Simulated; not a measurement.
# YGe2Al2, PBE: a self-consistent calculation at fixed positions

Program: an electronic-structure code (development build), plane waves with its own PAW datasets. The cell matches entry 1537030 of the Crystallography Open Database, at 1.039 times its volume per atom.

## Input

Lengths are in Å, energies in eV and positions fractional. Keys for the starting density, mixing and convergence are left out.

```yaml
crystal:
  lattice:
    - [4.25952, 0.0, 0.0]
    - [-2.12976, 3.688855, 0.0]
    - [0.0, 0.0, 6.785855]
  atoms:
    - { symbol: "Y", position: [0.0, 0.0, 0.0] }
    - { symbol: Ge, position: [0.3333, 0.6667, 0.2573] }
    - { symbol: Ge, position: [0.6667, 0.3333, 0.7427] }
    - { symbol: Al, position: [0.3333, 0.6667, 0.642] }
    - { symbol: Al, position: [0.6667, 0.3333, 0.358] }
kpoints:
  mp_grid: { grid: [5, 5, 3], shift: [0.0, 0.0, 0.0] }
magnetization:
  spin_polarized: false
scf:
  occupations: { method: gaussian, width: 0.182 }
  lower_state_search: "off"
hamiltonian:
  pseudopotentials: { kind: paw }
  xc: pbe
basis:
  ecutwfc: 420
```

## Result

- Free energy: -13515.8057 eV per cell, -2703.1611 eV per atom (its zero depends on the PAW datasets)
- Energy extrapolated to zero smearing: -13515.7928 eV per cell
- Valence electrons: 45
- k-points at the start of the run: 24
- Spin: not polarised

Electrons near each atom are the smooth valence density's integral over a sphere (radii in Å: Y 1.40, Ge 1.40, Al 1.40). The spheres may overlap, only waves up to 11 Å⁻¹ are summed, and the values aren't ionic charges.

| Atom | Electrons |
|---|---|
| Y 1 | 8.86 |
| Ge 2 | 13.20 |
| Ge 3 | 13.20 |
| Al 4 | 2.16 |
| Al 5 | 2.16 |

Long-wave Fourier components of the smooth valence density, as its integral over the cell times exp(-iG·r), in electrons:

| h k l | d, Å | Re | Im |
|---|---|---|---|
| 0 0 1 | 6.786 | 5.26 | 0.00 |
| 0 1 0 | 3.689 | -5.33 | 0.00 |
| 1 0 0 | 3.689 | -5.33 | 0.00 |
| 1 -1 0 | 3.689 | -5.35 | 0.00 |
| 0 0 2 | 3.393 | -15.1 | 0.00 |
| 0 1 1 | 3.241 | 23.2 | 0.00 |
| 0 1 -1 | 3.241 | -10.2 | 0.00 |
| 1 0 1 | 3.241 | -10.2 | 0.00 |
| 1 0 -1 | 3.241 | 23.2 | 0.00 |
| 1 -1 1 | 3.241 | 23.2 | 0.00 |
| 1 -1 -1 | 3.241 | -10.1 | 0.00 |
| 0 1 2 | 2.497 | 11.5 | 0.00 |
| 0 1 -2 | 2.497 | 13.9 | 0.00 |
| 1 0 2 | 2.497 | 13.9 | 0.00 |

This state isn't known to be the ground state.
